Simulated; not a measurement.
# LaCu2Ga2, PBE: a self-consistent calculation at fixed positions

Program: an electronic-structure code (development build), plane waves with its own PAW datasets. The cell is a known structure type with other elements put in, then strained and with its atoms displaced. It was generated, and needn't be a real material.

## Input

Lengths are in Å, energies in eV and positions fractional. Keys for the starting density, mixing and convergence are left out.

```yaml
crystal:
  lattice:
    - [-0.001688, 4.264325, 0.000408]
    - [4.260609, -0.001688, 0.003542]
    - [2.125284, 2.130837, -5.024706]
  atoms:
    - { symbol: La, position: [0.02385, 0.003186, 0.004502] }
    - { symbol: Cu, position: [0.789974, 0.197144, 0.516841] }
    - { symbol: Cu, position: [0.319097, 0.732203, 0.487765] }
    - { symbol: Ga, position: [0.404458, 0.346659, 0.253613] }
    - { symbol: Ga, position: [0.710277, 0.641142, 0.708797] }
kpoints:
  mp_grid: { grid: [5, 5, 4], shift: [0.5, 0.0, 0.5] }
magnetization:
  spin_polarized: false
scf:
  occupations: { method: fermi_dirac }
  lower_state_search: "off"
hamiltonian:
  pseudopotentials: { kind: paw }
  xc: pbe
basis:
  ecutwfc: 420
```

## Result

- Free energy: -27068.3252 eV per cell, -5413.6650 eV per atom (its zero depends on the PAW datasets)
- Energy extrapolated to zero smearing: -27068.2667 eV per cell
- Valence electrons: 75
- k-points at the start of the run: 50
- Spin: not polarised

Electrons near each atom are the smooth valence density's integral over a sphere (radii in Å: La 1.40, Cu 1.40, Ga 1.40). The spheres may overlap, only waves up to 11 Å⁻¹ are summed, and the values aren't ionic charges.

| Atom | Electrons |
|---|---|
| La 1 | 8.19 |
| Cu 2 | 18.80 |
| Cu 3 | 18.73 |
| Ga 4 | 12.28 |
| Ga 5 | 12.40 |

Long-wave Fourier components of the smooth valence density, as its integral over the cell times exp(-iG·r), in electrons:

| h k l | d, Å | Re | Im |
|---|---|---|---|
| 0 0 1 | 5.027 | -29.9 | -0.08 |
| 1 0 0 | 3.926 | -8.11 | 4.32 |
| 1 0 1 | 3.925 | -8.96 | 2.61 |
| 0 1 0 | 3.925 | -3.14 | 0.18 |
| 0 1 1 | 3.921 | -9.21 | -2.70 |
| 1 -1 0 | 3.015 | -3.93 | 8.06 |
| 1 1 1 | 3.013 | -7.30 | -0.52 |
| 0 1 -1 | 2.636 | 12.5 | -2.45 |
| 1 0 -1 | 2.635 | 21.1 | -8.89 |
| 1 0 2 | 2.635 | 18.3 | -3.15 |
| 0 1 2 | 2.632 | 14.1 | 3.02 |
| 1 -1 1 | 2.587 | 23.7 | -14.7 |
| 1 1 0 | 2.586 | 24.2 | -2.04 |
| 1 -1 -1 | 2.584 | 23.3 | -13.0 |

This state isn't known to be the ground state.
